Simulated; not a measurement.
# C2N2Br2H10, PBE: a self-consistent calculation at fixed positions

Program: an electronic-structure code (development build), plane waves with its own PAW datasets. The cell is a slab in vacuum. It was generated, and needn't be a real material.

## Input

Lengths are in Å, energies in eV and positions fractional. Keys for the starting density, mixing and convergence are left out.

```yaml
crystal:
  lattice:
    - [7.839142, 0.0, 0.0]
    - [0.95991, 4.707231, 0.0]
    - [0.0, 0.0, 16.00768]
  atoms:
    - { symbol: C, position: [0.87067, 0.683874, 0.091113] }
    - { symbol: C, position: [0.981829, 0.38509, 0.104547] }
    - { symbol: "N", position: [0.692969, 0.658347, 0.06214] }
    - { symbol: "N", position: [0.162456, 0.396831, 0.134556] }
    - { symbol: Br, position: [0.087681, 0.919788, 0.291309] }
    - { symbol: Br, position: [0.551204, 0.23521, 0.198854] }
    - { symbol: H, position: [0.855427, 0.808758, 0.139931] }
    - { symbol: H, position: [0.927678, 0.284929, 0.153249] }
    - { symbol: H, position: [0.001757, 0.251197, 0.060777] }
    - { symbol: H, position: [0.938012, 0.779165, 0.044792] }
    - { symbol: H, position: [0.628713, 0.855898, 0.049986] }
    - { symbol: H, position: [0.221919, 0.217649, 0.145492] }
    - { symbol: H, position: [0.63041, 0.567427, 0.104304] }
    - { symbol: H, position: [0.143313, 0.53571, 0.190066] }
    - { symbol: H, position: [0.21809, 0.49501, 0.089397] }
    - { symbol: H, position: [0.702216, 0.527796, 0.004693] }
kpoints:
  mp_grid: { grid: [3, 4, 1], shift: [0.0, 0.5, 0.0] }
magnetization:
  spin_polarized: false
scf:
  occupations: { method: fermi_dirac }
  lower_state_search: "off"
hamiltonian:
  pseudopotentials: { kind: paw }
  xc: pbe
basis:
  ecutwfc: 420
```

## Result

- Free energy: -6996.1773 eV per cell, -437.2611 eV per atom (its zero depends on the PAW datasets)
- Energy extrapolated to zero smearing: -6996.1497 eV per cell
- Valence electrons: 42
- k-points at the start of the run: 6
- Spin: not polarised

Electrons near each atom are the smooth valence density's integral over a sphere (radii in Å: C 1.06, N 1.02, Br 1.40, H 0.66). The spheres may overlap, only waves up to 11 Å⁻¹ are summed, and the values aren't ionic charges.

| Atom | Electrons |
|---|---|
| C 1 | 4.81 |
| C 2 | 4.88 |
| N 3 | 5.62 |
| N 4 | 5.69 |
| Br 5 | 5.98 |
| Br 6 | 6.01 |
| H 7 | 1.02 |
| H 8 | 0.92 |
| H 9 | 1.10 |
| H 10 | 0.92 |
| H 11 | 0.98 |
| H 12 | 1.17 |
| H 13 | 1.00 |
| H 14 | 0.78 |
| H 15 | 0.98 |
| H 16 | 0.80 |

Long-wave Fourier components of the smooth valence density, as its integral over the cell times exp(-iG·r), in electrons:

| h k l | d, Å | Re | Im |
|---|---|---|---|
| 0 0 1 | 16.008 | 21.6 | -28.7 |
| 0 0 2 | 8.004 | -3.39 | -22.0 |
| 1 0 0 | 7.681 | 8.85 | 3.28 |
| 1 0 1 | 6.925 | 2.31 | 0.74 |
| 1 0 -1 | 6.925 | 4.42 | 12.7 |
| 1 0 2 | 5.542 | 4.90 | 4.38 |
| 1 0 -2 | 5.542 | -4.25 | 10.3 |
| 0 0 3 | 5.336 | -5.68 | -10.1 |
| 0 1 0 | 4.707 | -6.40 | -0.46 |
| 0 1 1 | 4.516 | -12.3 | 2.59 |
| 0 1 -1 | 4.516 | -6.68 | -1.34 |
| 1 1 0 | 4.427 | -7.33 | 0.93 |
| 1 0 3 | 4.382 | 7.60 | -2.89 |
| 1 0 -3 | 4.382 | -4.28 | 7.52 |

This state isn't known to be the ground state.
